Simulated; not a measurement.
# Ge2Au2Y2, RPBE: a self-consistent calculation at fixed positions

Program: an electronic-structure code (development build), plane waves with its own PAW datasets. The cell is strained, with displaced atoms. It was generated, and needn't be a real material.

## Input

Lengths are in Å, energies in eV and positions fractional. Keys for the starting density, mixing and convergence are left out.

```yaml
crystal:
  lattice:
    - [2.16272, 3.730897, 0.044205]
    - [-2.192852, 3.748293, -0.003835]
    - [0.079615, 0.038627, 7.139674]
  atoms:
    - { symbol: Ge, position: [0.346002, 0.325891, 0.822805] }
    - { symbol: Ge, position: [0.685644, 0.660622, 0.331451] }
    - { symbol: Au, position: [0.339877, 0.321977, 0.242801] }
    - { symbol: Au, position: [0.670548, 0.654141, 0.749501] }
    - { symbol: "Y", position: [0.00325, 0.004081, 0.031068] }
    - { symbol: "Y", position: [0.005816, 0.998282, 0.533252] }
kpoints:
  mp_grid: { grid: [5, 5, 3], shift: [0.0, 0.0, 0.5] }
magnetization:
  spin_polarized: false
scf:
  occupations: { method: fermi_dirac }
  lower_state_search: "off"
hamiltonian:
  pseudopotentials: { kind: paw }
  xc: rpbe
basis:
  ecutwfc: 420
```

## Result

- Free energy: -42643.6555 eV per cell, -7107.2759 eV per atom (its zero depends on the PAW datasets)
- Energy extrapolated to zero smearing: -42643.6372 eV per cell
- Valence electrons: 88
- k-points at the start of the run: 38
- Spin: not polarised

Electrons near each atom are the smooth valence density's integral over a sphere (radii in Å: Ge 1.40, Au 1.40, Y 1.40). The spheres may overlap, only waves up to 11 Å⁻¹ are summed, and the values aren't ionic charges.

| Atom | Electrons |
|---|---|
| Ge 1 | 13.24 |
| Ge 2 | 13.22 |
| Au 3 | 18.12 |
| Au 4 | 18.14 |
| Y 5 | 8.94 |
| Y 6 | 8.96 |

Long-wave Fourier components of the smooth valence density, as the integral over the cell of the density times exp(-iG·r), in electrons:

| h k l | d, Å | Re | Im |
|---|---|---|---|
| 0 0 1 | 7.138 | 0.13 | 0.46 |
| 0 1 0 | 3.777 | -11.5 | -1.61 |
| 1 0 0 | 3.750 | -11.3 | 1.12 |
| 1 1 0 | 3.739 | -11.7 | -0.41 |
| 0 0 2 | 3.569 | -27.1 | 11.3 |
| 0 1 -1 | 3.357 | 6.72 | -8.08 |
| 1 0 1 | 3.354 | -7.07 | -9.77 |
| 1 1 1 | 3.327 | 7.16 | 10.3 |
| 0 1 1 | 3.319 | -5.86 | -10.1 |
| 1 1 -1 | 3.298 | -6.20 | 6.78 |
| 1 0 -1 | 3.287 | 5.17 | -7.86 |
| 1 0 2 | 2.618 | 21.3 | -10.3 |
| 0 1 -2 | 2.612 | 24.1 | 11.9 |
| 1 1 2 | 2.596 | 23.6 | -11.3 |

This state isn't known to be the ground state.
